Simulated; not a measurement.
# Sc2Si2Ru2, PBEsol with spin-orbit coupling: a self-consistent calculation at fixed positions

Program: an electronic-structure code (development build), plane waves with its own PAW datasets. The cell is a known structure type with other elements put in, at an estimated volume. It was generated, and needn't be a real material.

## Input

Lengths are in Å, energies in eV and positions fractional. Keys for the starting density, mixing and convergence are left out.

```yaml
crystal:
  lattice:
    - [3.994183, 0.0, 0.0]
    - [0.0, 3.994183, 0.0]
    - [0.0, 0.0, 6.478057]
  atoms:
    - { symbol: Sc, position: [0.25, 0.25, 0.679] }
    - { symbol: Sc, position: [0.75, 0.75, 0.321] }
    - { symbol: Si, position: [0.25, 0.25, 0.175] }
    - { symbol: Si, position: [0.75, 0.75, 0.825] }
    - { symbol: Ru, position: [0.75, 0.25, 0.0], spin: 2, spin_axis: [0.0, 0.0, 1.0] }
    - { symbol: Ru, position: [0.25, 0.75, 0.0], spin: -2, spin_axis: [0.0, 0.0, 1.0] }
kpoints:
  mp_grid: { grid: [5, 5, 3], shift: [0.0, 0.0, 0.5] }
magnetization:
  noncollinear: true
  spin_orbit: true
scf:
  occupations: { method: gaussian, width: 0.0278 }
hamiltonian:
  pseudopotentials: { kind: paw_fr }
  xc: pbesol
basis:
  ecutwfc: 420
```

## Result

- Free energy: -17106.1994 eV per cell, -2851.0332 eV per atom (its zero depends on the PAW datasets)
- Energy extrapolated to zero smearing: -17106.1976 eV per cell
- Valence electrons: 62
- k-points at the start of the run: 15
- Spin: spinor wavefunctions, with every site's spin moment under 0.01 μB

Electrons near each atom are the smooth valence density's integral over a sphere (radii in Å: Sc 1.40, Si 1.40, Ru 1.40). The spheres may overlap, only waves up to 11 Å⁻¹ are summed, and the values aren't ionic charges.

| Atom | Electrons |
|---|---|
| Sc 1 | 9.49 |
| Sc 2 | 9.49 |
| Si 3 | 4.22 |
| Si 4 | 4.22 |
| Ru 5 | 15.83 |
| Ru 6 | 15.83 |

Long-wave Fourier components of the smooth valence density, as the integral over the cell of the density times exp(-iG·r), in electrons:

| h k l | d, Å | Re | Im |
|---|---|---|---|
| 0 0 1 | 6.478 | 23.2 | 0.00 |
| 0 1 1 | 3.400 | 9.88 | 0.00 |
| 0 1 -1 | 3.400 | -9.88 | 0.00 |
| 1 0 1 | 3.400 | 9.88 | 0.00 |
| 1 0 -1 | 3.400 | -9.88 | 0.00 |
| 0 0 2 | 3.239 | 10.6 | 0.00 |
| 1 1 0 | 2.824 | 4.60 | 0.00 |
| 1 -1 0 | 2.824 | -4.60 | 0.00 |
| 1 1 1 | 2.589 | 20.7 | 0.00 |
| 1 1 -1 | 2.589 | 20.7 | 0.00 |
| 1 -1 1 | 2.589 | -20.7 | 0.00 |
| 1 -1 -1 | 2.589 | -20.7 | 0.00 |
| 0 1 2 | 2.516 | -9.16 | 0.00 |
| 0 1 -2 | 2.516 | 9.16 | 0.00 |

This state isn't known to be the ground state.
